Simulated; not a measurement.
# CoB2Ni2, HSE06: a self-consistent calculation at fixed positions

Program: an electronic-structure code (development build), plane waves with its own PAW datasets. The cell is a known structure type with other elements put in, at an estimated volume. It was generated, and needn't be a real material.

## Input

Lengths are in Å, energies in eV and positions fractional. Keys for the starting density, mixing and convergence are left out.

```yaml
crystal:
  lattice:
    - [2.78833172, 0.0, 0.0]
    - [1.39416635, -5.26854497, 0.0]
    - [0.0, 0.0, -2.74254393]
  atoms:
    - { symbol: Co, position: [0.0, 0.0, 0.0], spin: 3.0 }
    - { symbol: B, position: [0.22, 0.56, 0.0], spin: 0.0 }
    - { symbol: B, position: [0.78, 0.44, 0.0], spin: 0.0 }
    - { symbol: Ni, position: [0.352, 0.296, 0.5], spin: 2.0 }
    - { symbol: Ni, position: [0.648, 0.704, 0.5], spin: 2.0 }
kpoints:
  mp_grid: { grid: [7, 4, 7], shift: [0, 0, 0] }
magnetization:
  spin_polarized: true
scf:
  occupations: { method: fermi_dirac }
hamiltonian:
  pseudopotentials: { kind: paw }
  xc: hse06
basis:
  ecutwfc: 420
```

## Result

- Free energy: -17110.9959 eV per cell, -3422.1992 eV per atom (its zero depends on the PAW datasets)
- Energy extrapolated to zero smearing: -17110.9791 eV per cell
- Valence electrons: 59
- k-points at the start of the run: 60
- Spin: collinear
- Total spin moment of the cell: about 2.6 μB

Electrons near each atom are the smooth valence density's integral over a sphere (radii in Å: Co 1.39, B 1.15, Ni 1.38). The spheres may overlap, only waves up to 11 Å⁻¹ are summed, and the values aren't ionic charges. The spin moments are the program's own, from other spheres that don't overlap.

| Atom | Electrons | Spin moment, μB |
|---|---|---|
| Co 1 | 16.78 | 2.23 |
| B 2 | 4.05 | 0.01 |
| B 3 | 4.05 | 0.01 |
| Ni 4 | 18.85 | 0.23 |
| Ni 5 | 18.85 | 0.23 |

Long-wave Fourier components of the smooth valence density, as its integral over the cell times exp(-iG·r), in electrons:

| h k l | d, Å | Re | Im |
|---|---|---|---|
| 0 1 0 | 5.269 | 1.57 | 0.00 |
| 0 0 1 | 2.743 | -11.7 | 0.00 |
| 1 0 0 | 2.696 | -3.18 | 0.00 |
| 1 1 0 | 2.696 | -3.19 | 0.00 |
| 0 2 0 | 2.634 | -7.95 | 0.00 |
| 0 1 1 | 2.433 | 16.1 | 0.00 |
| 0 1 -1 | 2.433 | 16.1 | 0.00 |
| 1 2 0 | 2.184 | 30.7 | 0.00 |
| 1 -1 0 | 2.184 | 30.6 | 0.00 |
| 1 0 1 | 1.922 | 21.5 | 0.00 |
| 1 0 -1 | 1.922 | 21.5 | 0.00 |
| 1 1 1 | 1.922 | 21.5 | 0.00 |
| 1 1 -1 | 1.922 | 21.5 | 0.00 |
| 0 2 1 | 1.900 | 26.6 | 0.00 |

This state isn't known to be the ground state.
